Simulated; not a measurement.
# PNd, PBE: a self-consistent calculation at fixed positions

Program: an electronic-structure code (development build), plane waves with its own PAW datasets. The cell matches entry 1538156 of the Crystallography Open Database, at 1.059 times its volume per atom.

## Input

Lengths are in Å, energies in eV and positions fractional. Keys for the starting density, mixing and convergence are left out.

```yaml
crystal:
  lattice:
    - [0.0, 2.975579, 2.975579]
    - [2.975579, 0.0, 2.975579]
    - [2.975579, 2.975579, 0.0]
  atoms:
    - { symbol: P, position: [0.5, 0.5, 0.5] }
    - { symbol: Nd, position: [0.0, 0.0, 0.0] }
kpoints:
  mp_grid: { grid: [5, 5, 5], shift: [0.0, 0.0, 0.0] }
magnetization:
  spin_polarized: false
scf:
  occupations: { method: fermi_dirac }
  lower_state_search: "off"
hamiltonian:
  pseudopotentials: { kind: paw }
  xc: pbe
basis:
  ecutwfc: 420
```

## Result

- Free energy: -8088.0670 eV per cell, -4044.0335 eV per atom (its zero depends on the PAW datasets)
- Energy extrapolated to zero smearing: -8087.7523 eV per cell
- Valence electrons: 19
- k-points at the start of the run: 10
- Spin: not polarised

Electrons near each atom are the smooth valence density's integral over a sphere (radii in Å: P 1.39, Nd 1.40). The spheres may overlap, only waves up to 11 Å⁻¹ are summed, and the values aren't ionic charges.

| Atom | Electrons |
|---|---|
| P 1 | 4.49 |
| Nd 2 | 11.45 |

Long-wave Fourier components of the smooth valence density, as its integral over the cell times exp(-iG·r), in electrons:

| h k l | d, Å | Re | Im |
|---|---|---|---|
| 0 0 1 | 3.436 | 5.22 | 0.00 |
| 0 1 0 | 3.436 | 5.22 | 0.00 |
| 1 0 0 | 3.436 | 5.22 | 0.00 |
| 1 1 1 | 3.436 | 5.22 | 0.00 |
| 0 1 1 | 2.976 | 8.22 | 0.00 |
| 1 0 1 | 2.976 | 8.22 | 0.00 |
| 1 1 0 | 2.976 | 8.22 | 0.00 |
| 0 1 -1 | 2.104 | 4.01 | 0.00 |
| 1 0 -1 | 2.104 | 4.01 | 0.00 |
| 1 1 2 | 2.104 | 4.01 | 0.00 |
| 1 2 1 | 2.104 | 4.01 | 0.00 |
| 1 -1 0 | 2.104 | 4.01 | 0.00 |
| 2 1 1 | 2.104 | 4.01 | 0.00 |
| 0 1 2 | 1.794 | 2.32 | 0.00 |

This state isn't known to be the ground state.
